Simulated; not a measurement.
# Rh2Si2Pd, a composed functional: a self-consistent calculation at fixed positions

Program: an electronic-structure code (development build), plane waves with its own PAW datasets. The cell is a known structure type with other elements put in, then strained and with its atoms displaced. It was generated, and needn't be a real material.

## Input

Lengths are in Å, energies in eV and positions fractional. Keys for the starting density, mixing and convergence are left out.

```yaml
crystal:
  lattice:
    - [0.038021, 3.836901, -0.048614]
    - [3.857451, 0.038021, -0.02888]
    - [1.983827, 1.998213, -4.858472]
  atoms:
    - { symbol: Rh, position: [0.747721, 0.218737, 0.511091], spin: 1.0 }
    - { symbol: Rh, position: [0.232066, 0.738419, 0.510893], spin: 1.0 }
    - { symbol: Si, position: [0.35318, 0.384661, 0.271624] }
    - { symbol: Si, position: [0.629965, 0.636092, 0.766697] }
    - { symbol: Pd, position: [0.029452, 0.971781, 0.992969], spin: 1.0 }
kpoints:
  mp_grid: { grid: [3, 3, 2], shift: [0, 0, 0] }
magnetization:
  spin_polarized: true
scf:
  occupations: { method: fermi_dirac }
hamiltonian:
  pseudopotentials: { kind: paw }
  xc: { exchange: pbe, correlation: pbe, exx: { coeff: 0.369 } }
basis:
  ecutwfc: 420
```

## Result

The hybrid ran on the mesh above. Its free energy and density were then corrected to a 5×5×4 mesh, by adding the change that a PBE run showed between the two meshes.

- Free energy: -21062.4723 eV per cell, -4212.4945 eV per atom (its zero depends on the PAW datasets)
- Valence electrons: 60
- k-points at the start of the run: 10
- Spin: collinear
- Total spin moment of the cell: about 0.1 μB

Electrons near each atom are the smooth valence density's integral over a sphere (radii in Å: Rh 1.40, Si 1.40, Pd 1.40). The spheres may overlap, only waves up to 11 Å⁻¹ are summed, and the values aren't ionic charges. The spin moments are the program's own, from other spheres that don't overlap.

| Atom | Electrons | Spin moment, μB |
|---|---|---|
| Rh 1 | 17.01 | 0.01 |
| Rh 2 | 16.99 | 0.01 |
| Si 3 | 4.36 | 0.00 |
| Si 4 | 4.30 | 0.00 |
| Pd 5 | 17.20 | 0.02 |

Long-wave Fourier components of the smooth valence density, as its integral over the cell times exp(-iG·r), in electrons:

| h k l | d, Å | Re | Im |
|---|---|---|---|
| 0 0 1 | 4.818 | -13.1 | 2.62 |
| 0 1 1 | 3.599 | 9.22 | 3.24 |
| 1 0 1 | 3.595 | 9.46 | -1.70 |
| 0 1 0 | 3.563 | 12.3 | 2.68 |
| 1 0 0 | 3.533 | 12.1 | -2.45 |
| 1 1 1 | 2.746 | -7.29 | -2.43 |
| 1 -1 0 | 2.693 | -7.89 | -2.21 |
| 1 0 2 | 2.494 | 11.5 | -1.16 |
| 0 1 2 | 2.486 | 11.3 | 2.37 |
| 0 1 -1 | 2.451 | 9.29 | 1.09 |
| 1 0 -1 | 2.433 | 9.26 | -2.20 |
| 1 1 2 | 2.416 | 26.8 | 1.84 |
| 0 0 2 | 2.409 | 25.7 | -1.31 |
| 1 -1 1 | 2.358 | 25.3 | -5.28 |

This state isn't known to be the ground state.
